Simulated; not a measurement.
# Na4HgP2, PBE with spin-orbit coupling: a self-consistent calculation at fixed positions

Program: an electronic-structure code (development build), plane waves with its own PAW datasets. The cell is strained, with displaced atoms. It was generated, and needn't be a real material.

## Input

Lengths are in Å, energies in eV and positions fractional. Keys for the starting density, mixing and convergence are left out.

```yaml
crystal:
  lattice:
    - [4.994985, 0.02345, -0.215249]
    - [-2.477184, 4.471469, 0.063536]
    - [-0.378119, -3.07502, 7.830739]
  atoms:
    - { symbol: Na, position: [0.157085, 0.423368, 0.613938] }
    - { symbol: Na, position: [0.760076, 0.610226, 0.410685] }
    - { symbol: Hg, position: [0.953533, 0.005641, 0.99352] }
    - { symbol: P, position: [0.103957, 0.164885, 0.265209] }
    - { symbol: P, position: [0.887062, 0.903219, 0.742877] }
    - { symbol: Na, position: [0.376184, 0.780579, 0.20468] }
    - { symbol: Na, position: [0.632919, 0.176819, 0.810094] }
kpoints:
  mp_grid: { grid: [4, 4, 3], shift: [0.5, 0.0, 0.5] }
magnetization:
  noncollinear: true
  spin_orbit: true
scf:
  occupations: { method: fermi_dirac }
hamiltonian:
  pseudopotentials: { kind: paw_fr }
  xc: pbe
basis:
  ecutwfc: 420
```

## Result

- Free energy: -21310.5751 eV per cell, -3044.3679 eV per atom (its zero depends on the PAW datasets)
- Energy extrapolated to zero smearing: -21310.5746 eV per cell
- Valence electrons: 66
- k-points at the start of the run: 24
- Spin: spinor wavefunctions, with every site's spin moment under 0.01 μB

Electrons near each atom are the smooth valence density's integral over a sphere (radii in Å: Na 1.40, Hg 1.40, P 1.39). The spheres may overlap, only waves up to 11 Å⁻¹ are summed, and the values aren't ionic charges.

| Atom | Electrons |
|---|---|
| Na 1 | 8.29 |
| Na 2 | 8.33 |
| Hg 3 | 19.37 |
| P 4 | 4.87 |
| P 5 | 5.42 |
| Na 6 | 8.27 |
| Na 7 | 8.50 |

Long-wave Fourier components of the smooth valence density, as its integral over the cell times exp(-iG·r), in electrons:

| h k l | d, Å | Re | Im |
|---|---|---|---|
| 0 0 1 | 7.777 | 9.75 | 1.53 |
| 0 1 -1 | 4.418 | 13.6 | -4.37 |
| 1 -1 0 | 4.319 | 11.4 | 10.2 |
| 1 0 0 | 4.226 | 14.1 | 6.13 |
| 1 0 -1 | 4.214 | 13.9 | 0.10 |
| 0 1 0 | 4.156 | 12.0 | 0.49 |
| 1 -1 1 | 3.979 | 4.84 | 1.94 |
| 0 0 2 | 3.889 | 1.59 | 1.91 |
| 1 -1 -1 | 3.601 | 7.46 | 7.05 |
| 0 1 -2 | 3.590 | 2.58 | -3.47 |
| 1 0 1 | 3.357 | 1.28 | 6.18 |
| 1 0 -2 | 3.339 | 35.6 | 8.96 |
| 0 1 1 | 3.200 | 36.9 | -0.42 |
| 1 -1 2 | 3.075 | 33.6 | 3.85 |

This state isn't known to be the ground state.
